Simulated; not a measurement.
# W4Sn4, r2SCAN: a self-consistent calculation at fixed positions

Program: an electronic-structure code (development build), plane waves with its own PAW datasets. The cell is a known structure type with other elements put in, then strained and with its atoms displaced. It was generated, and needn't be a real material.

## Input

Lengths are in Å, energies in eV and positions fractional. Keys for the starting density, mixing and convergence are left out.

```yaml
crystal:
  lattice:
    - [0.012859, 3.755996, 0.118837]
    - [3.840733, 0.012859, -0.011062]
    - [1.956858, 1.561488, -10.516504]
  atoms:
    - { symbol: W, position: [0.151525, 0.210634, 0.608531] }
    - { symbol: W, position: [0.955847, 0.462917, 0.10833] }
    - { symbol: W, position: [0.537374, 0.071361, 0.894729] }
    - { symbol: W, position: [0.802987, 0.771527, 0.399452] }
    - { symbol: Sn, position: [0.313498, 0.352268, 0.293134] }
    - { symbol: Sn, position: [0.123217, 0.581056, 0.807169] }
    - { symbol: Sn, position: [0.390521, 0.895198, 0.21276] }
    - { symbol: Sn, position: [0.670772, 0.669455, 0.70668] }
kpoints:
  mp_grid: { grid: [5, 5, 2], shift: [0.0, 0.5, 0.0] }
magnetization:
  spin_polarized: false
scf:
  occupations: { method: fermi_dirac, width: 0.0614 }
  lower_state_search: "off"
hamiltonian:
  pseudopotentials: { kind: paw }
  xc: r2scan
basis:
  ecutwfc: 500
```

## Result

- Free energy: -65715.6775 eV per cell, -8214.4597 eV per atom (its zero depends on the PAW datasets)
- Energy extrapolated to zero smearing: -65715.6258 eV per cell
- Valence electrons: 112
- k-points at the start of the run: 26
- Spin: not polarised

Electrons near each atom are the smooth valence density's integral over a sphere (radii in Å: W 1.40, Sn 1.40). The spheres may overlap, only waves up to 11 Å⁻¹ are summed, and the values aren't ionic charges.

| Atom | Electrons |
|---|---|
| W 1 | 12.23 |
| W 2 | 12.33 |
| W 3 | 12.33 |
| W 4 | 12.28 |
| Sn 5 | 13.59 |
| Sn 6 | 13.41 |
| Sn 7 | 13.54 |
| Sn 8 | 13.39 |

Long-wave Fourier components of the smooth valence density, as its integral over the cell times exp(-iG·r), in electrons:

| h k l | d, Å | Re | Im |
|---|---|---|---|
| 0 0 1 | 10.555 | 0.40 | -0.16 |
| 0 0 2 | 5.277 | -27.5 | 1.97 |
| 0 1 1 | 3.783 | -3.69 | -5.28 |
| 0 1 0 | 3.775 | -8.50 | 5.44 |
| 1 0 0 | 3.733 | -0.66 | -7.44 |
| 1 0 1 | 3.654 | -9.95 | 2.08 |
| 0 0 3 | 3.518 | -1.38 | 2.41 |
| 1 0 -1 | 3.399 | 2.67 | -4.65 |
| 0 1 2 | 3.380 | 2.05 | -3.81 |
| 0 1 -1 | 3.363 | 0.90 | 0.79 |
| 1 0 2 | 3.228 | 5.56 | 2.07 |
| 1 0 -2 | 2.895 | 11.2 | 18.9 |
| 0 1 3 | 2.850 | 18.4 | 14.7 |
| 0 1 -2 | 2.833 | 12.8 | -12.0 |

This state isn't known to be the ground state.
